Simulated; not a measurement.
# Mo2C3Er2, PBE +U: a self-consistent calculation at fixed positions

Program: an electronic-structure code (development build), plane waves with its own PAW datasets. The cell is strained, with displaced atoms. It was generated, and needn't be a real material.

## Input

Lengths are in Å, energies in eV and positions fractional. Keys for the starting density, mixing and convergence are left out.

```yaml
crystal:
  lattice:
    - [0.013869, 3.30055, -0.040334]
    - [5.568766, -1.626051, 0.057739]
    - [1.939598, 0.072606, -5.290409]
  atoms:
    - { symbol: Mo, position: [0.136241, 0.294743, 0.684069], spin: 2.0 }
    - { symbol: Mo, position: [0.815562, 0.711448, 0.333882], spin: -2.0 }
    - { symbol: C, position: [0.991769, 0.005055, 0.005376] }
    - { symbol: Er, position: [0.371199, 0.776571, 0.852192], spin: 3.0 }
    - { symbol: Er, position: [0.601442, 0.1984, 0.189815], spin: -3.0 }
    - { symbol: C, position: [0.739768, 0.505767, 0.76367] }
    - { symbol: C, position: [0.245493, 0.502095, 0.285233] }
kpoints:
  mp_grid: { grid: [6, 4, 4], shift: [0.0, 0.0, 0.0] }
magnetization:
  spin_polarized: true
scf:
  occupations: { method: fermi_dirac }
hamiltonian:
  pseudopotentials: { kind: paw }
  xc: pbe
  hubbard:
    projectors: all-electron-ortho-atomic
    sites: [{ species: Er, l: f, u_eff: 5.22 }]
basis:
  ecutwfc: 420
```

## Result

- Free energy: -34839.7585 eV per cell, -4977.1084 eV per atom (its zero depends on the PAW datasets)
- Energy extrapolated to zero smearing: -34839.7102 eV per cell
- Valence electrons: 84
- k-points at the start of the run: 52
- Spin: collinear
- Total spin moment of the cell: about 0.0 μB

Electrons near each atom are the smooth valence density's integral over a sphere (radii in Å: Mo 1.40, C 1.06, Er 1.40). The spheres may overlap, only waves up to 11 Å⁻¹ are summed, and the values aren't ionic charges. The spin moments are the program's own, from other spheres that don't overlap.

| Atom | Electrons | Spin moment, μB |
|---|---|---|
| Mo 1 | 13.03 | -0.01 |
| Mo 2 | 13.06 | 0.00 |
| C 3 | 4.08 | 0.00 |
| Er 4 | 20.16 | 2.98 |
| Er 5 | 20.10 | -2.97 |
| C 6 | 3.84 | 0.00 |
| C 7 | 3.93 | 0.00 |

Long-wave Fourier components of the smooth valence density, as its integral over the cell times exp(-iG·r), in electrons:

| h k l | d, Å | Re | Im |
|---|---|---|---|
| 0 0 1 | 5.302 | 10.9 | -1.85 |
| 0 1 0 | 5.248 | -0.17 | 0.91 |
| 0 1 1 | 4.583 | -1.73 | -0.45 |
| 0 1 -1 | 3.225 | 19.1 | 5.70 |
| 1 -1 0 | 3.148 | -10.9 | 1.94 |
| 1 0 0 | 3.148 | -11.2 | -0.45 |
| 1 0 1 | 2.868 | 11.2 | 0.97 |
| 1 -1 -1 | 2.805 | 5.21 | 0.75 |
| 0 1 2 | 2.773 | -27.9 | 4.29 |
| 0 2 1 | 2.750 | -21.6 | -0.71 |
| 0 0 2 | 2.651 | -22.9 | 5.59 |
| 0 2 0 | 2.624 | -28.0 | -3.50 |
| 1 -1 1 | 2.619 | -29.7 | 1.20 |
| 1 0 -1 | 2.570 | -30.3 | -6.94 |

This state isn't known to be the ground state. An open f shell has many self-consistent states, and a run often ends in a higher one.
